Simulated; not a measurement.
# LuN6B3Y4, a composed functional: a self-consistent calculation at fixed positions

Program: an electronic-structure code (development build), plane waves with its own PAW datasets. The cell is disordered. It was generated, and needn't be a real material.

## Input

Lengths are in Å, energies in eV and positions fractional. Keys for the starting density, mixing and convergence are left out.

```yaml
crystal:
  lattice:
    - [6.214539, 0.576883, 0.115128]
    - [0.587743, 5.591307, 0.590373]
    - [-1.361802, -2.146258, 5.976746]
  atoms:
    - { symbol: Lu, position: [0.708305, 0.189164, 0.761899] }
    - { symbol: "N", position: [0.097324, 0.178144, 0.560286] }
    - { symbol: "N", position: [0.20312, 0.457989, 0.639426] }
    - { symbol: "N", position: [0.894659, 0.740352, 0.501108] }
    - { symbol: "N", position: [0.042217, 0.776616, 0.273654] }
    - { symbol: "N", position: [0.893299, 0.168674, 0.205945] }
    - { symbol: "N", position: [0.094821, 0.508997, 0.378276] }
    - { symbol: B, position: [0.9745, 0.757995, 0.795441] }
    - { symbol: B, position: [0.574599, 0.635492, 0.035679] }
    - { symbol: B, position: [0.756401, 0.892937, 0.158193] }
    - { symbol: "Y", position: [0.158296, 0.40804, 0.996154] }
    - { symbol: "Y", position: [0.59552, 0.475594, 0.376421] }
    - { symbol: "Y", position: [0.342085, 0.859477, 0.743395] }
    - { symbol: "Y", position: [0.348541, 0.004211, 0.288932] }
kpoints:
  mp_grid: { grid: [3, 4, 3], shift: [0.0, 0.0, 0.5] }
magnetization:
  spin_polarized: false
scf:
  occupations: { method: fermi_dirac }
  lower_state_search: "off"
hamiltonian:
  pseudopotentials: { kind: paw }
  xc: { exchange: { rpbe: 0.55, pbe: 0.45 }, correlation: vwn5 }
basis:
  ecutwfc: 420
```

## Result

- Free energy: -33225.6182 eV per cell, -2373.2584 eV per atom (its zero depends on the PAW datasets)
- Energy extrapolated to zero smearing: -33225.4754 eV per cell
- Valence electrons: 108
- k-points at the start of the run: 19
- Spin: not polarised

Electrons near each atom are the smooth valence density's integral over a sphere (radii in Å: Lu 1.40, N 1.02, B 1.15, Y 1.40). The spheres may overlap, only waves up to 11 Å⁻¹ are summed, and the values aren't ionic charges.

| Atom | Electrons |
|---|---|
| Lu 1 | 22.82 |
| N 2 | 4.59 |
| N 3 | 4.67 |
| N 4 | 4.63 |
| N 5 | 4.69 |
| N 6 | 4.55 |
| N 7 | 4.66 |
| B 8 | 2.51 |
| B 9 | 2.66 |
| B 10 | 2.56 |
| Y 11 | 8.97 |
| Y 12 | 8.99 |
| Y 13 | 9.02 |
| Y 14 | 9.01 |

Long-wave Fourier components of the smooth valence density, as its integral over the cell times exp(-iG·r), in electrons:

| h k l | d, Å | Re | Im |
|---|---|---|---|
| 0 0 1 | 6.179 | -8.04 | 9.39 |
| 1 0 0 | 6.018 | 2.44 | 3.51 |
| 0 1 0 | 5.409 | 2.90 | -14.1 |
| 1 0 -1 | 4.766 | 9.72 | 6.41 |
| 0 1 -1 | 4.598 | -13.1 | -10.7 |
| 1 1 0 | 4.359 | 9.94 | 7.64 |
| 1 1 -1 | 4.227 | 10.2 | -10.2 |
| 1 0 1 | 3.966 | -12.3 | -4.79 |
| 1 -1 0 | 3.754 | -19.9 | 2.96 |
| 0 1 1 | 3.690 | 15.3 | 3.20 |
| 1 -1 1 | 3.264 | -12.8 | -10.1 |
| 1 -1 -1 | 3.155 | 4.46 | 29.0 |
| 1 1 1 | 3.136 | -10.1 | 13.6 |
| 0 0 2 | 3.090 | -23.1 | 6.03 |

This state isn't known to be the ground state.
